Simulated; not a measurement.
# Ba2YbReO6, PBE: a self-consistent calculation at fixed positions

Program: an electronic-structure code (development build), plane waves with its own PAW datasets. The cell is disordered. It was generated, and needn't be a real material.

## Input

Lengths are in Å, energies in eV and positions fractional. Keys for the starting density, mixing and convergence are left out.

```yaml
crystal:
  lattice:
    - [4.849046, 0.488537, 0.420919]
    - [-0.820326, 6.04319, -0.80313]
    - [-1.288322, 0.427764, 4.729968]
  atoms:
    - { symbol: Ba, position: [0.316008, 0.134808, 0.814927] }
    - { symbol: Ba, position: [0.80309, 0.757675, 0.963576] }
    - { symbol: Yb, position: [0.901889, 0.253029, 0.236268] }
    - { symbol: Re, position: [0.136667, 0.654346, 0.518484] }
    - { symbol: O, position: [0.215729, 0.486693, 0.036502] }
    - { symbol: O, position: [0.574971, 0.51536, 0.280755] }
    - { symbol: O, position: [0.643199, 0.375781, 0.565471] }
    - { symbol: O, position: [0.882056, 0.954068, 0.531347] }
    - { symbol: O, position: [0.802322, 0.170527, 0.720984] }
    - { symbol: O, position: [0.951658, 0.41586, 0.75686] }
kpoints:
  mp_grid: { grid: [4, 3, 4], shift: [0.0, 0.5, 0.5] }
magnetization:
  spin_polarized: false
scf:
  occupations: { method: fermi_dirac }
  lower_state_search: "off"
hamiltonian:
  pseudopotentials: { kind: paw }
  xc: pbe
basis:
  ecutwfc: 420
```

## Result

- Free energy: -39949.3980 eV per cell, -3994.9398 eV per atom (its zero depends on the PAW datasets)
- Energy extrapolated to zero smearing: -39949.2479 eV per cell
- Valence electrons: 95
- k-points at the start of the run: 24
- Spin: not polarised

Electrons near each atom are the smooth valence density's integral over a sphere (radii in Å: Ba 1.40, Yb 1.40, Re 1.40, O 0.95). The spheres may overlap, only waves up to 11 Å⁻¹ are summed, and the values aren't ionic charges.

| Atom | Electrons |
|---|---|
| Ba 1 | 7.61 |
| Ba 2 | 7.60 |
| Yb 3 | 22.28 |
| Re 4 | 13.42 |
| O 5 | 5.53 |
| O 6 | 5.53 |
| O 7 | 5.65 |
| O 8 | 5.60 |
| O 9 | 5.75 |
| O 10 | 5.70 |

Long-wave Fourier components of the smooth valence density, as the integral over the cell of the density times exp(-iG·r), in electrons:

| h k l | d, Å | Re | Im |
|---|---|---|---|
| 0 1 0 | 6.144 | -14.2 | -18.8 |
| 0 0 1 | 4.850 | -7.87 | -4.29 |
| 1 0 0 | 4.817 | 27.5 | 14.6 |
| 1 -1 0 | 3.880 | -14.4 | 13.1 |
| 0 1 -1 | 3.832 | 10.1 | -11.3 |
| 0 1 1 | 3.783 | -7.92 | 1.88 |
| 1 0 -1 | 3.748 | -11.0 | 4.44 |
| 1 1 0 | 3.707 | 15.3 | -2.14 |
| 1 -1 -1 | 3.238 | -6.32 | 5.47 |
| 1 1 -1 | 3.163 | -1.84 | 5.56 |
| 1 0 1 | 3.162 | 3.61 | -7.67 |
| 0 2 0 | 3.072 | -11.5 | -3.61 |
| 1 -1 1 | 2.857 | 18.5 | 6.33 |
| 1 1 1 | 2.768 | -26.0 | -18.1 |

This state isn't known to be the ground state.
